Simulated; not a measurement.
# Hg2Sb2Tl8, RPBE: a self-consistent calculation at fixed positions

Program: an electronic-structure code (development build), plane waves with its own PAW datasets. The cell is a known structure type with other elements put in, at an estimated volume. It was generated, and needn't be a real material.

## Input

Lengths are in Å, energies in eV and positions fractional. Keys for the starting density, mixing and convergence are left out.

```yaml
crystal:
  lattice:
    - [0.0, 6.017522, 0.0]
    - [6.724812, 0.0, 0.0]
    - [-1.957076, 3.008761, -7.156403]
  atoms:
    - { symbol: Hg, position: [0.7625, 0.75, 0.5] }
    - { symbol: Hg, position: [0.2375, 0.25, 0.5] }
    - { symbol: Sb, position: [0.0, 0.0, 0.0] }
    - { symbol: Sb, position: [0.5, 0.5, 0.0] }
    - { symbol: Tl, position: [0.996, 0.966, 0.69] }
    - { symbol: Tl, position: [0.186, 0.534, 0.31] }
    - { symbol: Tl, position: [0.004, 0.034, 0.31] }
    - { symbol: Tl, position: [0.814, 0.466, 0.69] }
    - { symbol: Tl, position: [0.354, 0.178, 0.876] }
    - { symbol: Tl, position: [0.73, 0.322, 0.124] }
    - { symbol: Tl, position: [0.646, 0.822, 0.124] }
    - { symbol: Tl, position: [0.27, 0.678, 0.876] }
kpoints:
  mp_grid: { grid: [3, 3, 3], shift: [0.0, 0.5, 0.5] }
magnetization:
  spin_polarized: false
scf:
  occupations: { method: fermi_dirac, width: 0.0217 }
  lower_state_search: "off"
hamiltonian:
  pseudopotentials: { kind: paw }
  xc: rpbe
basis:
  ecutwfc: 420
```

## Result

- Free energy: -132293.0218 eV per cell, -11024.4185 eV per atom (its zero depends on the PAW datasets)
- Energy extrapolated to zero smearing: -132293.0193 eV per cell
- Valence electrons: 174
- k-points at the start of the run: 10
- Spin: not polarised

Electrons near each atom are the smooth valence density's integral over a sphere (radii in Å: Hg 1.40, Sb 1.40, Tl 1.40). The spheres may overlap, only waves up to 11 Å⁻¹ are summed, and the values aren't ionic charges.

| Atom | Electrons |
|---|---|
| Hg 1 | 18.77 |
| Hg 2 | 18.77 |
| Sb 3 | 14.16 |
| Sb 4 | 14.16 |
| Tl 5 | 11.62 |
| Tl 6 | 11.62 |
| Tl 7 | 11.62 |
| Tl 8 | 11.62 |
| Tl 9 | 11.68 |
| Tl 10 | 11.68 |
| Tl 11 | 11.68 |
| Tl 12 | 11.68 |

Long-wave Fourier components of the smooth valence density, as its integral over the cell times exp(-iG·r), in electrons:

| h k l | d, Å | Re | Im |
|---|---|---|---|
| 0 0 1 | 7.156 | 5.91 | 0.00 |
| 1 0 0 | 5.547 | 16.5 | 0.00 |
| 1 0 1 | 5.547 | -16.5 | 0.00 |
| 1 1 0 | 4.446 | 5.35 | 0.00 |
| 1 -1 1 | 4.446 | 5.35 | 0.00 |
| 1 1 1 | 4.018 | 52.2 | 0.00 |
| 1 -1 0 | 4.018 | 52.2 | 0.00 |
| 1 0 2 | 3.739 | 26.1 | 0.00 |
| 1 0 -1 | 3.739 | -26.1 | 0.00 |
| 0 0 2 | 3.578 | 25.3 | 0.00 |
| 1 1 -1 | 3.574 | 38.1 | 0.00 |
| 1 -1 2 | 3.574 | 38.1 | 0.00 |
| 0 2 -1 | 3.299 | 17.5 | 0.00 |
| 0 2 0 | 3.243 | 1.17 | 0.00 |

This state isn't known to be the ground state.
